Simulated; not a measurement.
# W2Al2B2, PBE with spin-orbit coupling: a self-consistent calculation at fixed positions

Program: an electronic-structure code (development build), plane waves with its own PAW datasets. The cell is strained, with displaced atoms. It was generated, and needn't be a real material.

## Input

Lengths are in Å, energies in eV and positions fractional. Keys for the starting density, mixing and convergence are left out.

```yaml
crystal:
  lattice:
    - [3.28145, 0.008145, -0.034098]
    - [1.623037, -7.007418, -0.069139]
    - [0.033037, -0.02324, -3.253739]
  atoms:
    - { symbol: W, position: [0.912663, 0.186912, 0.740899], spin: 1, spin_axis: [0.01015, -0.00714, -0.99992] }
    - { symbol: W, position: [0.093322, 0.854505, 0.304723], spin: 1, spin_axis: [0.01015, -0.00714, -0.99992] }
    - { symbol: Al, position: [0.367591, 0.392903, 0.284193] }
    - { symbol: Al, position: [0.747892, 0.595271, 0.705392] }
    - { symbol: B, position: [0.450579, 0.080446, 0.220254] }
    - { symbol: B, position: [0.515049, 0.940095, 0.72271] }
kpoints:
  mp_grid: { grid: [6, 3, 6], shift: [0.5, 0.5, 0.0] }
magnetization:
  noncollinear: true
  spin_orbit: true
scf:
  occupations: { method: fermi_dirac, width: 0.0974 }
hamiltonian:
  pseudopotentials: { kind: paw_fr }
  xc: pbe
basis:
  ecutwfc: 420
```

## Result

- Free energy: -22206.2526 eV per cell, -3701.0421 eV per atom (its zero depends on the PAW datasets)
- Energy extrapolated to zero smearing: -22206.2250 eV per cell
- Valence electrons: 40
- k-points at the start of the run: 108
- Spin: spinor wavefunctions, with every site's spin moment under 0.01 μB

Electrons near each atom are the smooth valence density's integral over a sphere (radii in Å: W 1.40, Al 1.40, B 1.15). The spheres may overlap, only waves up to 11 Å⁻¹ are summed, and the values aren't ionic charges.

| Atom | Electrons |
|---|---|
| W 1 | 12.71 |
| W 2 | 12.73 |
| Al 3 | 2.56 |
| Al 4 | 2.30 |
| B 5 | 3.27 |
| B 6 | 3.25 |

Long-wave Fourier components of the smooth valence density, as its integral over the cell times exp(-iG·r), in electrons:

| h k l | d, Å | Re | Im |
|---|---|---|---|
| 0 1 0 | 7.011 | 13.3 | -2.05 |
| 0 2 0 | 3.505 | -5.58 | 2.02 |
| 0 0 1 | 3.253 | -3.63 | 0.46 |
| 1 0 0 | 3.198 | 9.88 | -0.42 |
| 1 1 0 | 3.191 | 10.6 | -2.11 |
| 0 1 1 | 2.967 | 8.93 | -3.14 |
| 0 1 -1 | 2.934 | -11.7 | -0.49 |
| 1 -1 0 | 2.692 | -1.92 | -0.64 |
| 1 2 0 | 2.679 | -0.75 | -0.31 |
| 0 2 1 | 2.402 | 8.12 | -4.16 |
| 0 2 -1 | 2.367 | -6.67 | 0.46 |
| 0 3 0 | 2.337 | -8.98 | 3.85 |
| 1 1 1 | 2.305 | 3.03 | -0.68 |
| 1 0 1 | 2.300 | -7.27 | 1.08 |

This state isn't known to be the ground state.
